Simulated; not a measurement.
# CSiOPH2, LDA: a self-consistent calculation at fixed positions

Program: an electronic-structure code (development build), plane waves with its own PAW datasets. The system is an isolated atom, molecule or cluster in a periodic box.

## Input

Lengths are in Å, energies in eV and positions fractional. Keys for the starting density, mixing and convergence are left out.

```yaml
crystal:
  lattice:
    - [12.575094, 0.0, 0.0]
    - [0.0, 9.66018, 0.0]
    - [0.0, 0.0, 9.215015]
  atoms:
    - { symbol: C, position: [0.621618002, 0.545409504, 0.489838476] }
    - { symbol: Si, position: [0.519828255, 0.483435349, 0.519258048] }
    - { symbol: O, position: [0.398994028, 0.399447273, 0.564176477] }
    - { symbol: P, position: [0.303881257, 0.53423151, 0.563212446], spin: 1.0 }
    - { symbol: H, position: [0.696118743, 0.600552727, 0.456153323] }
    - { symbol: H, position: [0.324679331, 0.579662422, 0.435823523] }
kpoints:
  mp_grid: { grid: [1, 1, 1], shift: [0.0, 0.0, 0.0] }
magnetization:
  spin_polarized: true
scf:
  occupations: { method: fermi_dirac }
hamiltonian:
  pseudopotentials: { kind: paw }
  xc: lda
basis:
  ecutwfc: 420
```

## Result

- Free energy: -2154.9975 eV per cell, -359.1663 eV per atom (its zero depends on the PAW datasets)
- Energy extrapolated to zero smearing: -2154.9904 eV per cell
- Valence electrons: 21
- k-points at the start of the run: 1
- Spin: collinear
- Total spin moment of the cell: about 1.0 μB

Electrons near each atom are the smooth valence density's integral over a sphere (radii in Å: C 1.06, Si 1.40, O 0.95, P 1.39, H 0.66). The spheres may overlap, only waves up to 11 Å⁻¹ are summed, and the values aren't ionic charges. The spin moments are the program's own, from other spheres that don't overlap.

| Atom | Electrons | Spin moment, μB |
|---|---|---|
| C 1 | 4.14 | 0.02 |
| Si 2 | 4.68 | 0.00 |
| O 3 | 5.67 | 0.07 |
| P 4 | 4.95 | 0.06 |
| H 5 | 0.78 | 0.00 |
| H 6 | 0.86 | 0.00 |

Long-wave Fourier components of the smooth valence density, as its integral over the cell times exp(-iG·r), in electrons:

| h k l | d, Å | Re | Im |
|---|---|---|---|
| 1 0 0 | 12.575 | -13.6 | -4.57 |
| 0 1 0 | 9.660 | -17.8 | -0.76 |
| 0 0 1 | 9.215 | -18.4 | 3.59 |
| 1 1 0 | 7.661 | 9.45 | 5.16 |
| 1 -1 0 | 7.661 | 13.4 | 2.13 |
| 1 0 1 | 7.433 | 14.9 | 1.33 |
| 1 0 -1 | 7.433 | 9.09 | 5.88 |
| 0 1 1 | 6.668 | 17.0 | -2.26 |
| 0 1 -1 | 6.668 | 14.3 | 3.62 |
| 2 0 0 | 6.287 | 0.37 | 3.42 |
| 1 1 1 | 5.891 | -11.8 | -2.81 |
| 1 1 -1 | 5.891 | -4.71 | -5.50 |
| 1 -1 1 | 5.891 | -13.3 | 0.75 |
| 1 -1 -1 | 5.891 | -10.7 | -3.79 |

This state isn't known to be the ground state.
